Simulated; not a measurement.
# As4Li4Be4N, PBE: a self-consistent calculation at fixed positions

Program: an electronic-structure code (development build), plane waves with its own PAW datasets. The cell is a crystal's, with a point defect. It was generated, and needn't be a real material.

## Input

Lengths are in Å, energies in eV and positions fractional. Keys for the starting density, mixing and convergence are left out.

```yaml
crystal:
  lattice:
    - [7.744514, -0.010512, -0.044861]
    - [-0.005256, 3.93453, -0.008219]
    - [-0.037209, -0.013634, 6.465164]
  atoms:
    - { symbol: As, position: [0.984935, 0.49858, 0.796696] }
    - { symbol: As, position: [0.493175, 0.538588, 0.770277] }
    - { symbol: As, position: [0.248983, 0.031027, 0.210788] }
    - { symbol: As, position: [0.742803, 0.984745, 0.227282] }
    - { symbol: Li, position: [0.012625, 0.508865, 0.334537] }
    - { symbol: Li, position: [0.514932, 0.511467, 0.34739] }
    - { symbol: Li, position: [0.235455, 0.975273, 0.642246] }
    - { symbol: Li, position: [0.773039, 0.046592, 0.640789] }
    - { symbol: Be, position: [0.003508, 0.055643, 0.003574] }
    - { symbol: Be, position: [0.495229, 0.981944, 0.98268] }
    - { symbol: Be, position: [0.284052, 0.483321, 0.986262] }
    - { symbol: Be, position: [0.734968, 0.499682, 0.034153] }
    - { symbol: "N", position: [0.993397, 0.014619, 0.554191] }
kpoints:
  mp_grid: { grid: [3, 5, 3], shift: [0.5, 0.5, 0.0] }
magnetization:
  spin_polarized: false
scf:
  occupations: { method: fermi_dirac }
  lower_state_search: "off"
hamiltonian:
  pseudopotentials: { kind: paw }
  xc: pbe
basis:
  ecutwfc: 420
```

## Result

- Free energy: -20999.3086 eV per cell, -1615.3314 eV per atom (its zero depends on the PAW datasets)
- Energy extrapolated to zero smearing: -20999.2249 eV per cell
- Valence electrons: 85
- k-points at the start of the run: 23
- Spin: not polarised

Electrons near each atom are the smooth valence density's integral over a sphere (radii in Å: As 1.40, Li 1.40, Be 1.31, N 1.02). The spheres may overlap, only waves up to 11 Å⁻¹ are summed, and the values aren't ionic charges.

| Atom | Electrons |
|---|---|
| As 1 | 14.06 |
| As 2 | 14.24 |
| As 3 | 14.15 |
| As 4 | 14.16 |
| Li 5 | 2.59 |
| Li 6 | 2.58 |
| Li 7 | 2.91 |
| Li 8 | 3.26 |
| Be 9 | 1.85 |
| Be 10 | 1.87 |
| Be 11 | 1.90 |
| Be 12 | 1.80 |
| N 13 | 4.52 |

Long-wave Fourier components of the smooth valence density, as its integral over the cell times exp(-iG·r), in electrons:

| h k l | d, Å | Re | Im |
|---|---|---|---|
| 1 0 0 | 7.744 | 4.28 | 0.85 |
| 0 0 1 | 6.465 | 6.48 | 1.04 |
| 1 0 -1 | 4.991 | -2.78 | -2.93 |
| 1 0 1 | 4.935 | -2.83 | 0.27 |
| 0 1 0 | 3.934 | 4.14 | 0.82 |
| 2 0 0 | 3.872 | 3.86 | 2.03 |
| 1 -1 0 | 3.512 | 6.14 | 3.25 |
| 1 1 0 | 3.504 | 1.54 | -4.08 |
| 0 1 -1 | 3.367 | -1.27 | 34.3 |
| 0 1 1 | 3.355 | -7.25 | -34.1 |
| 2 0 -1 | 3.339 | 2.08 | -36.4 |
| 2 0 1 | 3.305 | -7.61 | 37.5 |
| 0 0 2 | 3.232 | -35.5 | -2.14 |
| 1 1 -1 | 3.092 | -9.83 | -7.40 |

This state isn't known to be the ground state.
